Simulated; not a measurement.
# Os2Sb4, BLYP: a self-consistent calculation at fixed positions

Program: an electronic-structure code (development build), plane waves with its own PAW datasets. The cell is a known structure type with other elements put in, then strained and with its atoms displaced. It was generated, and needn't be a real material.

## Input

Lengths are in Å, energies in eV and positions fractional. Keys for the starting density, mixing and convergence are left out.

```yaml
crystal:
  lattice:
    - [5.849855, 0.032283, 0.033859]
    - [0.036874, 6.582934, -0.051142]
    - [0.018753, -0.024799, 3.13001]
  atoms:
    - { symbol: Os, position: [0.000748, 0.019255, 0.984675] }
    - { symbol: Os, position: [0.513208, 0.482262, 0.490007] }
    - { symbol: Sb, position: [0.156424, 0.374472, 0.020419] }
    - { symbol: Sb, position: [0.858278, 0.61203, 0.993144] }
    - { symbol: Sb, position: [0.682805, 0.102135, 0.492001] }
    - { symbol: Sb, position: [0.32138, 0.862344, 0.519112] }
kpoints:
  mp_grid: { grid: [3, 3, 6], shift: [0.0, 0.5, 0.0] }
magnetization:
  spin_polarized: false
scf:
  occupations: { method: fermi_dirac }
  lower_state_search: "off"
hamiltonian:
  pseudopotentials: { kind: paw }
  xc: blyp
basis:
  ecutwfc: 420
```

## Result

- Free energy: -48819.6744 eV per cell, -8136.6124 eV per atom (its zero depends on the PAW datasets)
- Energy extrapolated to zero smearing: -48819.6560 eV per cell
- Valence electrons: 92
- k-points at the start of the run: 28
- Spin: not polarised

Electrons near each atom are the smooth valence density's integral over a sphere (radii in Å: Os 1.40, Sb 1.40). The spheres may overlap, only waves up to 11 Å⁻¹ are summed, and the values aren't ionic charges.

| Atom | Electrons |
|---|---|
| Os 1 | 15.25 |
| Os 2 | 14.92 |
| Sb 3 | 13.64 |
| Sb 4 | 13.55 |
| Sb 5 | 13.57 |
| Sb 6 | 13.40 |

Long-wave Fourier components of the smooth valence density, as its integral over the cell times exp(-iG·r), in electrons:

| h k l | d, Å | Re | Im |
|---|---|---|---|
| 0 1 0 | 6.582 | -0.24 | -2.00 |
| 1 0 0 | 5.849 | 4.34 | 0.54 |
| 1 1 0 | 4.397 | 9.09 | -0.40 |
| 1 -1 0 | 4.348 | 5.68 | 1.46 |
| 0 2 0 | 3.291 | 22.0 | 0.15 |
| 0 0 1 | 3.130 | 0.01 | 0.19 |
| 2 0 0 | 2.925 | 1.26 | -0.75 |
| 1 2 0 | 2.882 | 29.1 | 0.33 |
| 1 -2 0 | 2.854 | -27.9 | 10.0 |
| 0 1 -1 | 2.844 | -5.59 | -4.11 |
| 0 1 1 | 2.809 | -9.54 | 0.27 |
| 1 0 1 | 2.773 | 33.9 | -0.54 |
| 1 0 -1 | 2.746 | 33.2 | -1.97 |
| 2 1 0 | 2.684 | -22.9 | -1.61 |

This state isn't known to be the ground state.
